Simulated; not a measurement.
# O2, r2SCAN: a self-consistent calculation at fixed positions

Program: an electronic-structure code (development build), plane waves with its own PAW datasets. The system is an isolated atom, molecule or cluster in a periodic box.

## Input

Lengths are in Å, energies in eV and positions fractional. Keys for the starting density, mixing and convergence are left out.

```yaml
crystal:
  lattice:
    - [10.82566, 0.0, 0.0]
    - [0.0, 11.48369, 0.0]
    - [0.0, 0.0, 10.623677]
  atoms:
    - { symbol: O, position: [0.463351, 0.110072, 0.382108] }
    - { symbol: O, position: [0.577203, 0.089684, 0.337313] }
kpoints:
  mp_grid: { grid: [1, 1, 1], shift: [0.0, 0.0, 0.0] }
magnetization:
  spin_polarized: false
scf:
  occupations: { method: fermi_dirac, width: 0.0193 }
  lower_state_search: "off"
hamiltonian:
  pseudopotentials: { kind: paw }
  xc: r2scan
basis:
  ecutwfc: 500
```

## Result

- Free energy: -1129.8227 eV per cell, -564.9113 eV per atom (its zero depends on the PAW datasets)
- Energy extrapolated to zero smearing: -1129.7959 eV per cell
- Valence electrons: 12
- k-points at the start of the run: 1
- Spin: not polarised

Electrons near each atom are the smooth valence density's integral over a sphere (radii in Å: O 0.95). The spheres may overlap, only waves up to 11 Å⁻¹ are summed, and the values aren't ionic charges.

| Atom | Electrons |
|---|---|
| O 1 | 5.54 |
| O 2 | 5.54 |

Long-wave Fourier components of the smooth valence density, as its integral over the cell times exp(-iG·r), in electrons:

| h k l | d, Å | Re | Im |
|---|---|---|---|
| 0 1 0 | 11.484 | 9.44 | -6.85 |
| 1 0 0 | 10.826 | -10.8 | 1.39 |
| 0 0 1 | 10.624 | -7.33 | -8.89 |
| 1 1 0 | 7.877 | -7.91 | 7.45 |
| 1 -1 0 | 7.877 | -9.09 | -4.97 |
| 0 1 1 | 7.798 | -10.8 | -2.79 |
| 0 1 -1 | 7.798 | -0.70 | 11.3 |
| 1 0 1 | 7.582 | 8.05 | 7.56 |
| 1 0 -1 | 7.582 | 5.29 | -8.40 |
| 1 1 1 | 6.328 | 10.8 | 1.37 |
| 1 1 -1 | 6.328 | -0.66 | -9.97 |
| 1 -1 1 | 6.328 | 1.99 | 10.4 |
| 1 -1 -1 | 6.328 | 8.65 | -3.47 |
| 0 2 0 | 5.742 | 3.33 | -10.2 |

This state isn't known to be the ground state.
